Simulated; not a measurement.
# Tl2Cl2O8HgF6Sn, r2SCAN: a self-consistent calculation at fixed positions

Program: an electronic-structure code (development build), plane waves with its own PAW datasets. The cell is a stack of two films. It was generated, and needn't be a real material.

## Input

Lengths are in Å, energies in eV and positions fractional. Keys for the starting density, mixing and convergence are left out.

```yaml
crystal:
  lattice:
    - [7.720656, 0.189649, 0.210534]
    - [-0.132285, -5.489258, -0.049492]
    - [0.252168, 0.084985, 9.289707]
  atoms:
    - { symbol: Tl, position: [0.069519, 0.116189, 0.070976] }
    - { symbol: Tl, position: [0.573753, 0.627105, 0.349126] }
    - { symbol: Cl, position: [0.55989, 0.115633, 0.073542] }
    - { symbol: Cl, position: [0.064456, 0.599576, 0.357337] }
    - { symbol: O, position: [0.699439, 0.384078, 0.066821] }
    - { symbol: O, position: [0.194266, 0.875351, 0.367482] }
    - { symbol: O, position: [0.438583, 0.104827, 0.204842] }
    - { symbol: O, position: [0.945719, 0.613492, 0.496643] }
    - { symbol: O, position: [0.686342, 0.862013, 0.065006] }
    - { symbol: O, position: [0.192878, 0.355032, 0.357764] }
    - { symbol: O, position: [0.932849, 0.605111, 0.20373] }
    - { symbol: O, position: [0.450298, 0.119922, 0.500444] }
    - { symbol: Hg, position: [0.020569, 0.74032, 0.883344] }
    - { symbol: F, position: [0.132324, 0.557946, 0.657412] }
    - { symbol: F, position: [0.746066, 0.537567, 0.90723] }
    - { symbol: F, position: [0.931154, 0.149277, 0.788342] }
    - { symbol: F, position: [0.413921, 0.444328, 0.796726] }
    - { symbol: F, position: [0.308957, 0.95586, 0.872889] }
    - { symbol: F, position: [0.59587, 0.853776, 0.681945] }
    - { symbol: Sn, position: [0.53604, 0.748048, 0.889282] }
kpoints:
  mp_grid: { grid: [3, 4, 2], shift: [0.5, 0.5, 0.5] }
magnetization:
  spin_polarized: false
scf:
  occupations: { method: fermi_dirac }
  lower_state_search: "off"
hamiltonian:
  pseudopotentials: { kind: paw }
  xc: r2scan
basis:
  ecutwfc: 500
```

## Result

- Free energy: -54321.0093 eV per cell, -2716.0505 eV per atom (its zero depends on the PAW datasets)
- Energy extrapolated to zero smearing: -54320.7990 eV per cell
- Valence electrons: 164
- k-points at the start of the run: 12
- Spin: not polarised

Electrons near each atom are the smooth valence density's integral over a sphere (radii in Å: Tl 1.40, Cl 1.28, O 0.95, Hg 1.40, F 0.96, Sn 1.40). The spheres may overlap, only waves up to 11 Å⁻¹ are summed, and the values aren't ionic charges.

| Atom | Electrons |
|---|---|
| Tl 1 | 11.10 |
| Tl 2 | 11.05 |
| Cl 3 | 7.50 |
| Cl 4 | 7.43 |
| O 5 | 5.48 |
| O 6 | 5.41 |
| O 7 | 5.77 |
| O 8 | 5.65 |
| O 9 | 5.61 |
| O 10 | 5.47 |
| O 11 | 5.46 |
| O 12 | 5.11 |
| Hg 13 | 18.27 |
| F 14 | 6.52 |
| F 15 | 6.73 |
| F 16 | 6.56 |
| F 17 | 6.62 |
| F 18 | 6.65 |
| F 19 | 6.64 |
| Sn 20 | 12.23 |

Long-wave Fourier components of the smooth valence density, as its integral over the cell times exp(-iG·r), in electrons:

| h k l | d, Å | Re | Im |
|---|---|---|---|
| 0 0 1 | 9.278 | 31.1 | 7.64 |
| 1 0 0 | 7.705 | 2.85 | -0.59 |
| 1 0 1 | 6.091 | 2.04 | 17.3 |
| 1 0 -1 | 5.777 | 2.96 | 12.8 |
| 0 1 0 | 5.484 | -5.42 | 31.1 |
| 0 1 -1 | 4.755 | 29.9 | 2.76 |
| 0 1 1 | 4.688 | -0.90 | 4.21 |
| 0 0 2 | 4.639 | -0.19 | 33.4 |
| 1 -1 0 | 4.573 | -1.63 | -15.6 |
| 1 1 0 | 4.370 | -19.8 | -5.36 |
| 1 -1 1 | 4.177 | -2.38 | -9.43 |
| 1 0 2 | 4.072 | 14.0 | 10.7 |
| 1 -1 -1 | 4.030 | 20.0 | -6.86 |
| 1 1 1 | 3.981 | 5.69 | -2.89 |

This state isn't known to be the ground state.
